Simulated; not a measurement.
# Pd2SrHg2, a composed functional: a self-consistent calculation at fixed positions

Program: an electronic-structure code (development build), plane waves with its own PAW datasets. The cell is a known structure type with other elements put in, at an estimated volume. It was generated, and needn't be a real material.

## Input

Lengths are in Å, energies in eV and positions fractional. Keys for the starting density, mixing and convergence are left out.

```yaml
crystal:
  lattice:
    - [0.0, 4.460058, 0.0]
    - [4.460058, 0.0, 0.0]
    - [2.230029, 2.230029, -5.387891]
  atoms:
    - { symbol: Pd, position: [0.75, 0.25, 0.5] }
    - { symbol: Pd, position: [0.25, 0.75, 0.5] }
    - { symbol: Sr, position: [0.0, 0.0, 0.0] }
    - { symbol: Hg, position: [0.375, 0.375, 0.25] }
    - { symbol: Hg, position: [0.625, 0.625, 0.75] }
kpoints:
  mp_grid: { grid: [5, 5, 4], shift: [0.5, 0.5, 0.0] }
magnetization:
  spin_polarized: false
scf:
  occupations: { method: gaussian, width: 0.0287 }
  lower_state_search: "off"
hamiltonian:
  pseudopotentials: { kind: paw }
  xc: { exchange: r2scan, correlation: pbesol }
basis:
  ecutwfc: 500
```

## Result

- Free energy: -45235.9203 eV per cell, -9047.1841 eV per atom (its zero depends on the PAW datasets)
- Energy extrapolated to zero smearing: -45235.9201 eV per cell
- Valence electrons: 86
- k-points at the start of the run: 33
- Spin: not polarised

Electrons near each atom are the smooth valence density's integral over a sphere (radii in Å: Pd 1.40, Sr 1.40, Hg 1.40). The spheres may overlap, only waves up to 11 Å⁻¹ are summed, and the values aren't ionic charges.

| Atom | Electrons |
|---|---|
| Pd 1 | 17.44 |
| Pd 2 | 17.44 |
| Sr 3 | 8.00 |
| Hg 4 | 18.89 |
| Hg 5 | 18.89 |

Long-wave Fourier components of the smooth valence density, as its integral over the cell times exp(-iG·r), in electrons:

| h k l | d, Å | Re | Im |
|---|---|---|---|
| 0 0 1 | 5.388 | -23.9 | 0.00 |
| 0 1 0 | 4.121 | -15.5 | 0.00 |
| 0 1 1 | 4.121 | -15.5 | 0.00 |
| 1 0 0 | 4.121 | -15.5 | 0.00 |
| 1 0 1 | 4.121 | -15.5 | 0.00 |
| 1 1 1 | 3.154 | 6.59 | 0.00 |
| 1 -1 0 | 3.154 | 6.58 | 0.00 |
| 0 1 2 | 2.797 | 20.7 | 0.00 |
| 0 1 -1 | 2.797 | 20.7 | 0.00 |
| 1 0 2 | 2.797 | 20.7 | 0.00 |
| 1 0 -1 | 2.797 | 20.7 | 0.00 |
| 1 1 0 | 2.722 | 25.6 | 0.00 |
| 1 1 2 | 2.722 | 25.6 | 0.00 |
| 1 -1 1 | 2.722 | 25.6 | 0.00 |

This state isn't known to be the ground state.
